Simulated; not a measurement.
# Cd2Sb2Ca, PBE: a self-consistent calculation at fixed positions

Program: an electronic-structure code (development build), plane waves with its own PAW datasets. The cell is strained, with displaced atoms. It was generated, and needn't be a real material.

## Input

Lengths are in Å, energies in eV and positions fractional. Keys for the starting density, mixing and convergence are left out.

```yaml
crystal:
  lattice:
    - [2.442937, 4.128275, -0.078651]
    - [-2.312424, 4.052924, -0.204926]
    - [0.206347, -0.267543, 7.414339]
  atoms:
    - { symbol: Cd, position: [0.349268, 0.330299, 0.620912] }
    - { symbol: Cd, position: [0.654326, 0.685164, 0.377171] }
    - { symbol: Sb, position: [0.338812, 0.33316, 0.238489] }
    - { symbol: Sb, position: [0.663556, 0.671389, 0.756014] }
    - { symbol: Ca, position: [0.986309, 0.998088, 0.008517] }
kpoints:
  mp_grid: { grid: [4, 5, 3], shift: [0.0, 0.0, 0.0] }
magnetization:
  spin_polarized: false
scf:
  occupations: { method: fermi_dirac, width: 0.1155 }
  lower_state_search: "off"
hamiltonian:
  pseudopotentials: { kind: paw }
  xc: pbe
basis:
  ecutwfc: 420
```

## Result

- Free energy: -31296.8256 eV per cell, -6259.3651 eV per atom (its zero depends on the PAW datasets)
- Energy extrapolated to zero smearing: -31296.8164 eV per cell
- Valence electrons: 80
- k-points at the start of the run: 31
- Spin: not polarised

Electrons near each atom are the smooth valence density's integral over a sphere (radii in Å: Cd 1.40, Sb 1.40, Ca 1.40). The spheres may overlap, only waves up to 11 Å⁻¹ are summed, and the values aren't ionic charges.

| Atom | Electrons |
|---|---|
| Cd 1 | 18.74 |
| Cd 2 | 18.74 |
| Sb 3 | 13.23 |
| Sb 4 | 13.22 |
| Ca 5 | 8.38 |

Long-wave Fourier components of the smooth valence density, as its integral over the cell times exp(-iG·r), in electrons:

| h k l | d, Å | Re | Im |
|---|---|---|---|
| 0 0 1 | 7.392 | -16.5 | -0.59 |
| 1 0 0 | 4.168 | -23.1 | 0.90 |
| 1 1 0 | 4.081 | -19.2 | 1.83 |
| 0 1 0 | 4.043 | -17.7 | 0.90 |
| 0 0 2 | 3.696 | -13.0 | -1.41 |
| 1 1 -1 | 3.687 | 16.5 | -0.18 |
| 0 1 -1 | 3.679 | 14.8 | 0.37 |
| 1 0 1 | 3.650 | 17.8 | -0.12 |
| 1 0 -1 | 3.611 | 18.5 | 0.55 |
| 1 1 1 | 3.469 | 15.3 | 0.62 |
| 0 1 1 | 3.429 | 15.8 | -1.47 |
| 0 1 -2 | 2.849 | 38.0 | -1.22 |
| 1 1 -2 | 2.843 | -11.2 | 2.39 |
| 1 0 2 | 2.783 | -9.08 | 0.07 |

This state isn't known to be the ground state.
